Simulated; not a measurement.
# In4Au2Ca2, PBE: a self-consistent calculation at fixed positions

Program: an electronic-structure code (development build), plane waves with its own PAW datasets. The cell is disordered. It was generated, and needn't be a real material.

## Input

Lengths are in Å, energies in eV and positions fractional. Keys for the starting density, mixing and convergence are left out.

```yaml
crystal:
  lattice:
    - [6.695537, -1.644385, 0.45002]
    - [0.141896, 5.127518, -0.130169]
    - [0.454427, 0.378715, 5.481627]
  atoms:
    - { symbol: In, position: [0.250027, 0.529146, 0.879658] }
    - { symbol: In, position: [0.708486, 0.84175, 0.565464] }
    - { symbol: In, position: [0.93844, 0.509439, 0.266856] }
    - { symbol: In, position: [0.392754, 0.06572, 0.959194] }
    - { symbol: Au, position: [0.707648, 0.819818, 0.06692] }
    - { symbol: Au, position: [0.2883, 0.757953, 0.40664] }
    - { symbol: Ca, position: [0.819337, 0.357918, 0.795735] }
    - { symbol: Ca, position: [0.49498, 0.313, 0.424392] }
kpoints:
  mp_grid: { grid: [3, 4, 4], shift: [0.0, 0.5, 0.0] }
magnetization:
  spin_polarized: false
scf:
  occupations: { method: fermi_dirac }
  lower_state_search: "off"
hamiltonian:
  pseudopotentials: { kind: paw }
  xc: pbe
basis:
  ecutwfc: 420
```

## Result

- Free energy: -52324.3095 eV per cell, -6540.5387 eV per atom (its zero depends on the PAW datasets)
- Energy extrapolated to zero smearing: -52324.2514 eV per cell
- Valence electrons: 110
- k-points at the start of the run: 24
- Spin: not polarised

Electrons near each atom are the smooth valence density's integral over a sphere (radii in Å: In 1.40, Au 1.40, Ca 1.40). The spheres may overlap, only waves up to 11 Å⁻¹ are summed, and the values aren't ionic charges.

| Atom | Electrons |
|---|---|
| In 1 | 11.60 |
| In 2 | 11.62 |
| In 3 | 11.65 |
| In 4 | 11.64 |
| Au 5 | 17.93 |
| Au 6 | 17.90 |
| Ca 7 | 8.67 |
| Ca 8 | 8.63 |

Long-wave Fourier components of the smooth valence density, as its integral over the cell times exp(-iG·r), in electrons:

| h k l | d, Å | Re | Im |
|---|---|---|---|
| 1 0 0 | 6.683 | -14.8 | 4.26 |
| 0 0 1 | 5.452 | 3.66 | -7.89 |
| 0 1 0 | 5.000 | -5.74 | 24.0 |
| 1 0 1 | 4.552 | 0.28 | 3.13 |
| 1 -1 0 | 4.509 | -16.2 | 8.26 |
| 1 0 -1 | 3.959 | 1.02 | 7.18 |
| 0 1 1 | 3.831 | 16.3 | -4.12 |
| 1 1 0 | 3.637 | -18.7 | 4.94 |
| 0 1 -1 | 3.554 | -8.01 | -6.36 |
| 1 -1 1 | 3.522 | 0.30 | 7.70 |
| 1 -1 -1 | 3.429 | 12.7 | -0.14 |
| 2 0 0 | 3.342 | -27.9 | 14.1 |
| 1 1 1 | 3.228 | -23.0 | 3.71 |
| 2 -1 0 | 3.114 | -14.5 | 24.1 |

This state isn't known to be the ground state.
